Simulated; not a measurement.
# Mg2Sb2Eu, r2SCAN: a self-consistent calculation at fixed positions

Program: an electronic-structure code (development build), plane waves with its own PAW datasets. The cell is strained, with displaced atoms. It was generated, and needn't be a real material.

## Input

Lengths are in Å, energies in eV and positions fractional. Keys for the starting density, mixing and convergence are left out.

```yaml
crystal:
  lattice:
    - [4.624482, 0.000924, -0.008218]
    - [-2.31144, 4.010512, -0.002694]
    - [-0.01352, -0.012924, 7.639138]
  atoms:
    - { symbol: Mg, position: [0.285162, 0.580742, 0.638894] }
    - { symbol: Mg, position: [0.703313, 0.323213, 0.371843] }
    - { symbol: Sb, position: [0.64606, 0.309395, 0.755996] }
    - { symbol: Sb, position: [0.324528, 0.675802, 0.186183] }
    - { symbol: Eu, position: [0.033516, 0.062208, 0.989393] }
kpoints:
  mp_grid: { grid: [5, 5, 3], shift: [0.0, 0.0, 0.0] }
magnetization:
  spin_polarized: false
scf:
  occupations: { method: fermi_dirac }
  lower_state_search: standard
hamiltonian:
  pseudopotentials: { kind: paw }
  xc: r2scan
basis:
  ecutwfc: 500
```

## Result

- Free energy: -25627.1708 eV per cell, -5125.4342 eV per atom (its zero depends on the PAW datasets)
- Energy extrapolated to zero smearing: -25627.0921 eV per cell
- Valence electrons: 67
- k-points at the start of the run: 38
- Spin: not polarised

Electrons near each atom are the smooth valence density's integral over a sphere (radii in Å: Mg 1.40, Sb 1.40, Eu 1.40). The spheres may overlap, only waves up to 11 Å⁻¹ are summed, and the values aren't ionic charges.

| Atom | Electrons |
|---|---|
| Mg 1 | 8.89 |
| Mg 2 | 8.78 |
| Sb 3 | 13.34 |
| Sb 4 | 13.29 |
| Eu 5 | 14.82 |

Long-wave Fourier components of the smooth valence density, as its integral over the cell times exp(-iG·r), in electrons:

| h k l | d, Å | Re | Im |
|---|---|---|---|
| 0 0 1 | 7.639 | 8.72 | 2.49 |
| 0 1 0 | 4.011 | -8.37 | -8.21 |
| 1 0 0 | 4.007 | -3.96 | -3.75 |
| 1 -1 0 | 4.006 | -8.49 | 3.75 |
| 0 0 2 | 3.820 | -8.32 | -5.26 |
| 0 1 -1 | 3.556 | 4.34 | 2.79 |
| 1 0 -1 | 3.555 | 16.7 | -4.91 |
| 1 -1 -1 | 3.550 | 6.64 | 0.43 |
| 0 1 1 | 3.546 | 25.2 | -0.16 |
| 1 -1 1 | 3.546 | 20.2 | 7.15 |
| 1 0 1 | 3.542 | 5.87 | -6.76 |
| 1 0 -2 | 2.771 | 35.2 | -5.35 |
| 0 1 -2 | 2.771 | -0.69 | -7.61 |
| 1 -1 -2 | 2.766 | 0.84 | 1.75 |

This state isn't known to be the ground state.
